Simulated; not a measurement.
# C4O4, r2SCAN: a self-consistent calculation at fixed positions

Program: an electronic-structure code (development build), plane waves with its own PAW datasets. The cell is strained, with displaced atoms. It was generated, and needn't be a real material.

## Input

Lengths are in Å, energies in eV and positions fractional. Keys for the starting density, mixing and convergence are left out.

```yaml
crystal:
  lattice:
    - [5.71010053, 0.02264488, -0.00573414]
    - [0.02264488, 5.75218098, 0.0318343]
    - [-0.00573414, 0.0318343, 5.78391298]
  atoms:
    - { symbol: C, position: [0.95814079, 0.95872962, 0.96488352] }
    - { symbol: C, position: [0.53407138, 0.03979217, 0.45625189] }
    - { symbol: C, position: [0.44853044, 0.54126786, 0.04086064] }
    - { symbol: C, position: [0.03998168, 0.45151979, 0.54296421] }
    - { symbol: O, position: [0.06428976, 0.06121582, 0.06168931] }
    - { symbol: O, position: [0.43257972, 0.93449908, 0.57280841] }
    - { symbol: O, position: [0.55374181, 0.43423851, 0.9308048] }
    - { symbol: O, position: [0.93027863, 0.57484173, 0.42982707] }
kpoints:
  mp_grid: { grid: [3, 3, 3], shift: [0.0, 0.5, 0.0] }
magnetization:
  spin_polarized: false
scf:
  occupations: { method: fermi_dirac }
  lower_state_search: "off"
hamiltonian:
  pseudopotentials: { kind: paw }
  xc: r2scan
basis:
  ecutwfc: 500
```

## Result

- Free energy: -3272.1979 eV per cell, -409.0247 eV per atom (its zero depends on the PAW datasets)
- Energy extrapolated to zero smearing: -3272.1979 eV per cell
- Valence electrons: 40
- k-points at the start of the run: 14
- Spin: not polarised

Electrons near each atom are the smooth valence density's integral over a sphere (radii in Å: C 1.06, O 0.95). The spheres may overlap, only waves up to 11 Å⁻¹ are summed, and the values aren't ionic charges.

| Atom | Electrons |
|---|---|
| C 1 | 5.41 |
| C 2 | 5.06 |
| C 3 | 5.08 |
| C 4 | 4.66 |
| O 5 | 6.25 |
| O 6 | 6.13 |
| O 7 | 6.13 |
| O 8 | 5.99 |

Long-wave Fourier components of the smooth valence density, as its integral over the cell times exp(-iG·r), in electrons:

| h k l | d, Å | Re | Im |
|---|---|---|---|
| 0 0 1 | 5.784 | 0.27 | 0.18 |
| 0 1 0 | 5.752 | 0.28 | 0.34 |
| 1 0 0 | 5.710 | -0.14 | -0.55 |
| 0 1 1 | 4.101 | 0.33 | -4.28 |
| 1 1 0 | 4.068 | 0.10 | -3.86 |
| 1 0 -1 | 4.067 | -0.21 | 4.35 |
| 1 0 1 | 4.059 | 0.42 | -5.22 |
| 0 1 -1 | 4.056 | -0.23 | -4.48 |
| 1 -1 0 | 4.036 | 0.59 | -4.46 |
| 1 1 1 | 3.338 | 23.1 | 1.63 |
| 1 -1 -1 | 3.324 | 22.7 | 1.41 |
| 1 1 -1 | 3.318 | 22.4 | -0.31 |
| 1 -1 1 | 3.296 | 22.1 | -0.26 |
| 0 0 2 | 2.892 | 18.1 | 0.09 |

This state isn't known to be the ground state.
